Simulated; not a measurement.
# Ta4B4, a composed functional: a self-consistent calculation at fixed positions

Program: an electronic-structure code (development build), plane waves with its own PAW datasets. The cell is strained, with displaced atoms. It was generated, and needn't be a real material.

## Input

Lengths are in Å, energies in eV and positions fractional. Keys for the starting density, mixing and convergence are left out.

```yaml
crystal:
  lattice:
    - [3.224039, 0.044343, 0.030309]
    - [1.524141, -4.286632, -2.980196]
    - [-1.582557, 4.518279, -3.328552]
  atoms:
    - { symbol: Ta, position: [0.146626, 0.695538, 0.027508] }
    - { symbol: Ta, position: [0.087161, 0.235914, 0.512572] }
    - { symbol: Ta, position: [0.844999, 0.786985, 0.50091] }
    - { symbol: Ta, position: [0.842393, 0.250604, 0.970929] }
    - { symbol: B, position: [0.465957, 0.424285, 0.317182] }
    - { symbol: B, position: [0.400902, 0.932748, 0.7836] }
    - { symbol: B, position: [0.595294, 0.062601, 0.192813] }
    - { symbol: B, position: [0.561123, 0.570108, 0.678594] }
kpoints:
  mp_grid: { grid: [6, 4, 4], shift: [0.5, 0.0, 0.0] }
magnetization:
  spin_polarized: false
scf:
  occupations: { method: fermi_dirac, width: 0.0299 }
  lower_state_search: "off"
hamiltonian:
  pseudopotentials: { kind: paw }
  xc:
    exchange: { pbe: { weight: 1.0, kappa: 0.573, mu: 0.1152 } }
    correlation: lda
basis:
  ecutwfc: 420
```

## Result

- Free energy: -40071.5573 eV per cell, -5008.9447 eV per atom (its zero depends on the PAW datasets)
- Energy extrapolated to zero smearing: -40071.5538 eV per cell
- Valence electrons: 64
- k-points at the start of the run: 48
- Spin: not polarised

Electrons near each atom are the smooth valence density's integral over a sphere (radii in Å: Ta 1.40, B 1.15). The spheres may overlap, only waves up to 11 Å⁻¹ are summed, and the values aren't ionic charges.

| Atom | Electrons |
|---|---|
| Ta 1 | 11.46 |
| Ta 2 | 11.72 |
| Ta 3 | 11.72 |
| Ta 4 | 11.62 |
| B 5 | 3.29 |
| B 6 | 3.32 |
| B 7 | 3.21 |
| B 8 | 3.30 |

Long-wave Fourier components of the smooth valence density, as the integral over the cell of the density times exp(-iG·r), in electrons:

| h k l | d, Å | Re | Im |
|---|---|---|---|
| 0 0 1 | 5.312 | -0.98 | 1.05 |
| 0 1 0 | 4.958 | -0.11 | -0.83 |
| 0 1 -1 | 4.415 | -4.00 | -1.11 |
| 0 1 1 | 3.148 | -2.13 | 0.17 |
| 1 0 0 | 3.055 | 12.2 | 2.64 |
| 1 1 -1 | 3.000 | 8.94 | 3.17 |
| 1 0 -1 | 2.892 | -0.52 | -2.20 |
| 1 1 0 | 2.845 | 2.20 | 0.58 |
| 0 1 -2 | 2.744 | -4.04 | -0.76 |
| 0 0 2 | 2.656 | 18.3 | -1.22 |
| 0 2 -1 | 2.594 | 1.09 | -4.32 |
| 0 2 0 | 2.479 | -15.8 | -1.69 |
| 1 0 1 | 2.457 | -1.74 | -1.00 |
| 1 1 -2 | 2.429 | -0.77 | -0.35 |

This state isn't known to be the ground state.
